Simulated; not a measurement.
# N5C3Cd3, r2SCAN: a self-consistent calculation at fixed positions

Program: an electronic-structure code (development build), plane waves with its own PAW datasets. The system is an isolated atom, molecule or cluster in a periodic box.

## Input

Lengths are in Å, energies in eV and positions fractional. Keys for the starting density, mixing and convergence are left out.

```yaml
crystal:
  lattice:
    - [13.58774, 0.0, 0.0]
    - [0.0, 13.248304, 0.0]
    - [0.0, 0.0, 16.58428]
  atoms:
    - { symbol: "N", position: [0.546023053, 0.47100603, 0.47137998], spin: 0.0909 }
    - { symbol: C, position: [0.589287586, 0.417870146, 0.511074671], spin: 0.0909 }
    - { symbol: "N", position: [0.638927551, 0.3638386, 0.54858347], spin: 0.0909 }
    - { symbol: Cd, position: [0.380491865, 0.447128949, 0.463485736], spin: 0.0909 }
    - { symbol: Cd, position: [0.572957175, 0.486764269, 0.337580362], spin: 0.0909 }
    - { symbol: Cd, position: [0.541137527, 0.6361614, 0.497289484], spin: 0.0909 }
    - { symbol: "N", position: [0.514616972, 0.62145306, 0.634096522], spin: 0.0909 }
    - { symbol: C, position: [0.562923716, 0.569759178, 0.669682284], spin: 0.0909 }
    - { symbol: "N", position: [0.606104446, 0.514521979, 0.709731965], spin: 0.0909 }
    - { symbol: "N", position: [0.406507474, 0.463411983, 0.328602658], spin: 0.0909 }
    - { symbol: C, position: [0.361072449, 0.520216823, 0.290268035], spin: 0.0909 }
kpoints:
  mp_grid: { grid: [1, 1, 1], shift: [0.0, 0.0, 0.0] }
magnetization:
  spin_polarized: true
scf:
  occupations: { method: fermi_dirac }
hamiltonian:
  pseudopotentials: { kind: paw }
  xc: r2scan
basis:
  ecutwfc: 500
```

## Result

- Free energy: -27470.4561 eV per cell, -2497.3142 eV per atom (its zero depends on the PAW datasets)
- Energy extrapolated to zero smearing: -27470.4237 eV per cell
- Valence electrons: 97
- k-points at the start of the run: 1
- Spin: collinear
- Total spin moment of the cell: about 1.0 μB

Electrons near each atom are the smooth valence density's integral over a sphere (radii in Å: N 1.02, C 1.06, Cd 1.40). The spheres may overlap, only waves up to 11 Å⁻¹ are summed, and the values aren't ionic charges. The spin moments are the program's own, from other spheres that don't overlap.

| Atom | Electrons | Spin moment, μB |
|---|---|---|
| N 1 | 5.60 | -0.01 |
| C 2 | 5.88 | 0.00 |
| N 3 | 5.28 | 0.00 |
| Cd 4 | 18.60 | -0.09 |
| Cd 5 | 18.59 | 0.07 |
| Cd 6 | 18.60 | -0.02 |
| N 7 | 5.43 | 0.21 |
| C 8 | 5.94 | -0.04 |
| N 9 | 5.24 | 0.29 |
| N 10 | 5.42 | 0.00 |
| C 11 | 4.44 | 0.00 |

Long-wave Fourier components of the smooth valence density, as its integral over the cell times exp(-iG·r), in electrons:

| h k l | d, Å | Re | Im |
|---|---|---|---|
| 0 0 1 | 16.584 | -72.1 | -16.6 |
| 1 0 0 | 13.588 | -80.5 | 6.92 |
| 0 1 0 | 13.248 | -82.6 | 4.91 |
| 1 0 1 | 10.511 | 53.5 | 9.75 |
| 1 0 -1 | 10.511 | 66.9 | -16.7 |
| 0 1 1 | 10.351 | 53.3 | 13.8 |
| 0 1 -1 | 10.351 | 65.5 | -21.5 |
| 1 1 0 | 9.486 | 63.9 | -11.6 |
| 1 -1 0 | 9.486 | 72.4 | 3.66 |
| 0 0 2 | 8.292 | 26.2 | 19.4 |
| 1 1 1 | 8.234 | -33.8 | -6.33 |
| 1 1 -1 | 8.234 | -56.7 | 20.9 |
| 1 -1 1 | 8.234 | -53.3 | -20.5 |
| 1 -1 -1 | 8.234 | -53.1 | 8.86 |

This state isn't known to be the ground state.
